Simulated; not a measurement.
# Cd2C2F6, LDA with spin-orbit coupling: a self-consistent calculation at fixed positions

Program: an electronic-structure code (development build), plane waves with its own PAW datasets. The cell is a known structure type with other elements put in, at an estimated volume. It was generated, and needn't be a real material.

## Input

Lengths are in Å, energies in eV and positions fractional. Keys for the starting density, mixing and convergence are left out.

```yaml
crystal:
  lattice:
    - [2.600051, 4.50342, 0.0]
    - [-2.600051, 4.50342, 0.0]
    - [0.0, -3.002276, 5.740362]
  atoms:
    - { symbol: Cd, position: [0.0, 0.0, 0.0] }
    - { symbol: Cd, position: [0.5, 0.5, 0.5] }
    - { symbol: C, position: [0.25, 0.25, 0.75] }
    - { symbol: C, position: [0.75, 0.75, 0.25] }
    - { symbol: F, position: [0.51, 0.99, 0.75] }
    - { symbol: F, position: [0.25, 0.51, 0.75] }
    - { symbol: F, position: [0.99, 0.25, 0.75] }
    - { symbol: F, position: [0.49, 0.01, 0.25] }
    - { symbol: F, position: [0.75, 0.49, 0.25] }
    - { symbol: F, position: [0.01, 0.75, 0.25] }
kpoints:
  mp_grid: { grid: [4, 4, 3], shift: [0.5, 0.5, 0.5] }
magnetization:
  noncollinear: true
  spin_orbit: true
scf:
  occupations: { method: fermi_dirac, width: 0.1047 }
hamiltonian:
  pseudopotentials: { kind: paw_fr }
  xc: lda
basis:
  ecutwfc: 420
```

## Result

- Free energy: -21473.1070 eV per cell, -2147.3107 eV per atom (its zero depends on the PAW datasets)
- Energy extrapolated to zero smearing: -21472.9974 eV per cell
- Valence electrons: 90
- k-points at the start of the run: 16
- Spin: spinor wavefunctions, with every site's spin moment under 0.01 μB

Electrons near each atom are the smooth valence density's integral over a sphere (radii in Å: Cd 1.40, C 1.06, F 0.96). The spheres may overlap, only waves up to 11 Å⁻¹ are summed, and the values aren't ionic charges.

| Atom | Electrons |
|---|---|
| Cd 1 | 18.75 |
| Cd 2 | 18.75 |
| C 3 | 5.31 |
| C 4 | 5.31 |
| F 5 | 6.82 |
| F 6 | 6.82 |
| F 7 | 6.82 |
| F 8 | 6.82 |
| F 9 | 6.82 |
| F 10 | 6.82 |

Long-wave Fourier components of the smooth valence density, as its integral over the cell times exp(-iG·r), in electrons:

| h k l | d, Å | Re | Im |
|---|---|---|---|
| 0 1 -1 | 3.991 | 15.7 | 0.00 |
| 1 0 -1 | 3.991 | 15.7 | 0.00 |
| 1 1 0 | 3.991 | 15.7 | 0.00 |
| 0 1 1 | 3.112 | 41.3 | 0.00 |
| 1 0 1 | 3.112 | 41.3 | 0.00 |
| 1 1 -2 | 3.112 | 41.3 | 0.00 |
| 0 0 2 | 2.870 | -8.56 | 0.00 |
| 1 -1 0 | 2.600 | 16.9 | 0.00 |
| 1 2 -1 | 2.600 | 16.9 | 0.00 |
| 2 1 -1 | 2.600 | 16.9 | 0.00 |
| 1 2 0 | 2.368 | -19.5 | 0.00 |
| 1 2 -2 | 2.368 | 19.5 | 0.00 |
| 1 -1 1 | 2.368 | -19.5 | 0.00 |
| 1 -1 -1 | 2.368 | 19.5 | 0.00 |

A later search on this cell and these settings reached a state 21 meV per atom lower, so the state above isn't the ground state.
